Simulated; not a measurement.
# Yb2Si4, PBE: a self-consistent calculation at fixed positions

Program: an electronic-structure code (development build), plane waves with its own PAW datasets. The cell matches entry 1540298 of the Crystallography Open Database, at 1.031 times its volume per atom.

## Input

Lengths are in Å, energies in eV and positions fractional. Keys for the starting density, mixing and convergence are left out.

```yaml
crystal:
  lattice:
    - [3.80935436, 0.0, 0.0]
    - [-1.90467718, 3.29899583, 0.0]
    - [0.0, 0.0, 8.27936047]
  atoms:
    - { symbol: Yb, position: [0.0, 0.0, 0.0] }
    - { symbol: Yb, position: [0.0, 0.0, 0.5] }
    - { symbol: Si, position: [0.3333, 0.6667, 0.25] }
    - { symbol: Si, position: [0.3333, 0.6667, 0.75] }
    - { symbol: Si, position: [0.6666, 0.3333, 0.25] }
    - { symbol: Si, position: [0.6666, 0.3333, 0.75] }
kpoints:
  mp_grid: { grid: [6, 6, 2], shift: [0.0, 0.0, 0.5] }
magnetization:
  spin_polarized: false
scf:
  occupations: { method: fermi_dirac }
hamiltonian:
  pseudopotentials: { kind: paw }
  xc: pbe
basis:
  ecutwfc: 420
```

## Result

- Free energy: -30135.4481 eV per cell, -5022.5747 eV per atom (its zero depends on the PAW datasets)
- Energy extrapolated to zero smearing: -30135.3887 eV per cell
- Valence electrons: 64
- k-points at the start of the run: 13
- Spin: not polarised

Electrons near each atom are the smooth valence density's integral over a sphere (radii in Å: Yb 1.40, Si 1.40). The spheres may overlap, only waves up to 11 Å⁻¹ are summed, and the values aren't ionic charges.

| Atom | Electrons |
|---|---|
| Yb 1 | 22.18 |
| Yb 2 | 22.18 |
| Si 3 | 3.96 |
| Si 4 | 3.96 |
| Si 5 | 3.96 |
| Si 6 | 3.96 |

Long-wave Fourier components of the smooth valence density, as its integral over the cell times exp(-iG·r), in electrons:

| h k l | d, Å | Re | Im |
|---|---|---|---|
| 0 0 2 | 4.140 | 30.2 | 0.00 |
| 1 0 0 | 3.299 | 31.8 | 0.00 |
| 1 -1 0 | 3.299 | 31.8 | 0.00 |
| 0 1 0 | 3.299 | 31.8 | 0.00 |
| 1 0 2 | 2.580 | 31.0 | 0.00 |
| 1 0 -2 | 2.580 | 31.0 | 0.00 |
| 1 -1 2 | 2.580 | 31.0 | 0.00 |
| 1 -1 -2 | 2.580 | 31.0 | 0.00 |
| 0 1 2 | 2.580 | 31.0 | 0.00 |
| 0 1 -2 | 2.580 | 31.0 | 0.00 |
| 0 0 4 | 2.070 | 25.0 | 0.00 |
| 2 -1 0 | 1.905 | 22.2 | 0.00 |
| 1 1 0 | 1.905 | 22.2 | 0.00 |
| 1 -2 0 | 1.905 | 22.2 | 0.00 |

This state isn't known to be the ground state.
